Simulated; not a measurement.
# B2Pt6Na2, PBE: a self-consistent calculation at fixed positions

Program: an electronic-structure code (development build), plane waves with its own PAW datasets. The cell is strained, with displaced atoms. It was generated, and needn't be a real material.

## Input

Lengths are in Å, energies in eV and positions fractional. Keys for the starting density, mixing and convergence are left out.

```yaml
crystal:
  lattice:
    - [2.761231, 4.74792, 0.01326]
    - [-2.743785, 4.737848, -0.011019]
    - [0.02409, 0.001284, 5.485643]
  atoms:
    - { symbol: B, position: [0.330143, 0.345555, 0.492788] }
    - { symbol: B, position: [0.646373, 0.674482, 0.506326] }
    - { symbol: Pt, position: [0.507399, 0.495741, 0.235884] }
    - { symbol: Pt, position: [0.515183, 0.988402, 0.245613] }
    - { symbol: Pt, position: [0.992177, 0.501683, 0.253464] }
    - { symbol: Pt, position: [0.017002, 0.472056, 0.75115] }
    - { symbol: Pt, position: [0.513413, 0.002106, 0.751497] }
    - { symbol: Pt, position: [0.511535, 0.500425, 0.754511] }
    - { symbol: Na, position: [0.996083, 0.992414, 0.002995] }
    - { symbol: Na, position: [0.990925, 0.999048, 0.494476] }
kpoints:
  mp_grid: { grid: [4, 4, 4], shift: [0.5, 0.5, 0.0] }
magnetization:
  spin_polarized: false
scf:
  occupations: { method: fermi_dirac }
  lower_state_search: "off"
hamiltonian:
  pseudopotentials: { kind: paw }
  xc: pbe
basis:
  ecutwfc: 420
```

## Result

- Free energy: -78426.6327 eV per cell, -7842.6633 eV per atom (its zero depends on the PAW datasets)
- Energy extrapolated to zero smearing: -78426.5864 eV per cell
- Valence electrons: 132
- k-points at the start of the run: 32
- Spin: not polarised

Electrons near each atom are the smooth valence density's integral over a sphere (radii in Å: B 1.15, Pt 1.40, Na 1.40). The spheres may overlap, only waves up to 11 Å⁻¹ are summed, and the values aren't ionic charges.

| Atom | Electrons |
|---|---|
| B 1 | 3.52 |
| B 2 | 3.64 |
| Pt 3 | 17.28 |
| Pt 4 | 17.27 |
| Pt 5 | 17.27 |
| Pt 6 | 17.24 |
| Pt 7 | 17.27 |
| Pt 8 | 17.32 |
| Na 9 | 8.49 |
| Na 10 | 8.46 |

Long-wave Fourier components of the smooth valence density, as its integral over the cell times exp(-iG·r), in electrons:

| h k l | d, Å | Re | Im |
|---|---|---|---|
| 0 0 1 | 5.486 | -2.53 | -0.38 |
| 1 0 0 | 4.769 | -15.9 | 3.97 |
| 0 1 0 | 4.754 | -15.6 | -1.31 |
| 1 1 0 | 4.743 | -15.5 | -0.17 |
| 1 0 1 | 3.613 | 1.49 | -0.49 |
| 0 1 -1 | 3.606 | -1.94 | 0.36 |
| 1 1 1 | 3.589 | 3.03 | -0.24 |
| 1 1 -1 | 3.587 | 2.42 | 0.36 |
| 1 0 -1 | 3.585 | -1.83 | 0.46 |
| 0 1 1 | 3.579 | 3.87 | -0.02 |
| 1 -1 0 | 2.752 | -4.50 | 3.70 |
| 2 1 0 | 2.746 | -5.13 | 0.33 |
| 0 0 2 | 2.743 | -44.0 | -0.76 |
| 1 2 0 | 2.737 | -5.20 | 5.01 |

This state isn't known to be the ground state.
